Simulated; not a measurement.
# Sb2Mn2Rb2, PBEsol with spin-orbit coupling: a self-consistent calculation at fixed positions

Program: an electronic-structure code (development build), plane waves with its own PAW datasets. The cell is a known structure type with other elements put in, then strained and with its atoms displaced. It was generated, and needn't be a real material.

## Input

Lengths are in Å, energies in eV and positions fractional. Keys for the starting density, mixing and convergence are left out.

```yaml
crystal:
  lattice:
    - [4.827824, 0.002737, 0.033118]
    - [0.002737, 4.82935, -0.015658]
    - [0.055725, -0.026345, 8.282019]
  atoms:
    - { symbol: Sb, position: [0.004898, 0.494413, 0.219275] }
    - { symbol: Sb, position: [0.503063, 0.055714, 0.785374] }
    - { symbol: Mn, position: [0.006198, 0.03643, 0.996877], spin: 4.5, spin_axis: [0.00673, -0.00318, 0.99997] }
    - { symbol: Mn, position: [0.524997, 0.515521, 0.002271], spin: -4.5, spin_axis: [0.00673, -0.00318, 0.99997] }
    - { symbol: Rb, position: [0.996996, 0.478059, 0.631857] }
    - { symbol: Rb, position: [0.52532, 0.993747, 0.358113] }
kpoints:
  mp_grid: { grid: [4, 4, 2], shift: [0.0, 0.0, 0.5] }
magnetization:
  noncollinear: true
  spin_orbit: true
scf:
  occupations: { method: gaussian, width: 0.0404 }
hamiltonian:
  pseudopotentials: { kind: paw_fr }
  xc: pbesol
basis:
  ecutwfc: 420
```

## Result

- Free energy: -26993.3869 eV per cell, -4498.8978 eV per atom (its zero depends on the PAW datasets)
- Energy extrapolated to zero smearing: -26993.3869 eV per cell
- Valence electrons: 78
- k-points at the start of the run: 32
- Spin: spinor wavefunctions
- Total spin moment of the cell: about (0.0, 0.0, 0.0) μB

Electrons near each atom are the smooth valence density's integral over a sphere (radii in Å: Sb 1.40, Mn 1.40, Rb 1.40). The spheres may overlap, only waves up to 11 Å⁻¹ are summed, and the values aren't ionic charges. The spin moments are the program's own, under a smooth weight round each atom that overlaps its neighbours', so an atom can show some of a neighbour's spin and they needn't add up to the total.

| Atom | Electrons | Spin moment (x, y, z), μB |
|---|---|---|
| Sb 1 | 13.15 | 0.00, 0.00, 0.00 |
| Sb 2 | 13.15 | 0.00, 0.00, 0.00 |
| Mn 3 | 13.78 | -0.15, -1.28, 3.67 |
| Mn 4 | 13.78 | 0.15, 1.27, -3.67 |
| Rb 5 | 7.49 | 0.00, 0.00, 0.00 |
| Rb 6 | 7.48 | 0.00, 0.00, 0.00 |

Long-wave Fourier components of the smooth valence density, as the integral over the cell of the density times exp(-iG·r), in electrons:

| h k l | d, Å | Re | Im |
|---|---|---|---|
| 0 0 1 | 8.281 | 23.7 | -0.34 |
| 0 1 0 | 4.829 | -0.95 | -6.84 |
| 1 0 0 | 4.827 | 0.22 | 2.49 |
| 1 0 1 | 4.196 | -0.38 | -12.1 |
| 0 1 -1 | 4.184 | -4.05 | -15.1 |
| 0 1 1 | 4.160 | 4.34 | 10.9 |
| 1 0 -1 | 4.146 | -0.61 | 13.6 |
| 0 0 2 | 4.141 | 1.80 | 0.62 |
| 1 1 0 | 3.416 | -7.31 | -2.36 |
| 1 -1 0 | 3.412 | -6.84 | 0.38 |
| 1 -1 1 | 3.171 | 26.9 | 0.64 |
| 1 0 2 | 3.164 | -0.27 | -14.2 |
| 1 1 1 | 3.164 | 20.2 | -3.71 |
| 0 1 -2 | 3.154 | -0.65 | -14.8 |

This state isn't known to be the ground state.
